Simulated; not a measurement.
# Ge2SmFe2, PBE +U: a self-consistent calculation at fixed positions

Program: an electronic-structure code (development build), plane waves with its own PAW datasets. The cell is a known structure type with other elements put in, then strained and with its atoms displaced. It was generated, and needn't be a real material.

## Input

Lengths are in Å, energies in eV and positions fractional. Keys for the starting density, mixing and convergence are left out.

```yaml
crystal:
  lattice:
    - [0.006146, 3.940027, 0.021848]
    - [3.912023, 0.006146, -0.035637]
    - [2.00632, 1.944128, -5.249545]
  atoms:
    - { symbol: Ge, position: [0.377835, 0.368375, 0.2685] }
    - { symbol: Ge, position: [0.623812, 0.596705, 0.778872] }
    - { symbol: Sm, position: [0.019699, 0.01146, 0.986678], spin: 5.0 }
    - { symbol: Fe, position: [0.745066, 0.254318, 0.522637], spin: -4.0 }
    - { symbol: Fe, position: [0.251496, 0.757187, 0.482255], spin: 4.0 }
kpoints:
  mp_grid: { grid: [5, 5, 4], shift: [0.5, 0.0, 0.0] }
magnetization:
  spin_polarized: true
scf:
  occupations: { method: fermi_dirac }
hamiltonian:
  pseudopotentials: { kind: paw }
  xc: pbe
  hubbard:
    projectors: all-electron-ortho-atomic
    sites:
      - { species: Fe, l: d, u: 6.04, j: 0.61 }
      - { species: Sm, l: f, u: 6.31, j: 0.52 }
basis:
  ecutwfc: 420
```

## Result

- Free energy: -25790.2319 eV per cell, -5158.0464 eV per atom (its zero depends on the PAW datasets)
- Energy extrapolated to zero smearing: -25790.2051 eV per cell
- Valence electrons: 76
- k-points at the start of the run: 51
- Spin: collinear
- Total spin moment of the cell: about 5.1 μB

Electrons near each atom are the smooth valence density's integral over a sphere (radii in Å: Ge 1.40, Sm 1.40, Fe 1.40). The spheres may overlap, only waves up to 11 Å⁻¹ are summed, and the values aren't ionic charges. The spin moments are the program's own, from other spheres that don't overlap.

| Atom | Electrons | Spin moment, μB |
|---|---|---|
| Ge 1 | 13.57 | -0.01 |
| Ge 2 | 13.43 | -0.01 |
| Sm 3 | 13.72 | 5.08 |
| Fe 4 | 15.87 | -2.54 |
| Fe 5 | 15.92 | 2.49 |

Long-wave Fourier components of the smooth valence density, as its integral over the cell times exp(-iG·r), in electrons:

| h k l | d, Å | Re | Im |
|---|---|---|---|
| 0 0 1 | 5.242 | -14.7 | 1.45 |
| 1 0 0 | 3.702 | -5.77 | -1.20 |
| 0 1 1 | 3.687 | -1.43 | 0.55 |
| 1 0 1 | 3.675 | -7.80 | 2.00 |
| 0 1 0 | 3.643 | -5.68 | -2.54 |
| 1 1 1 | 2.780 | 4.53 | -0.81 |
| 1 -1 0 | 2.771 | 4.33 | -3.53 |
| 0 1 2 | 2.630 | 14.8 | -1.27 |
| 1 0 -1 | 2.629 | 22.3 | 0.25 |
| 0 0 2 | 2.621 | 10.6 | 5.88 |
| 1 0 2 | 2.600 | 23.5 | -3.33 |
| 0 1 -1 | 2.583 | 15.1 | 1.78 |
| 1 -1 -1 | 2.471 | 26.3 | 0.31 |
| 1 1 2 | 2.461 | 26.1 | -1.25 |

This state isn't known to be the ground state. An open f shell has many self-consistent states, and a run often ends in a higher one.
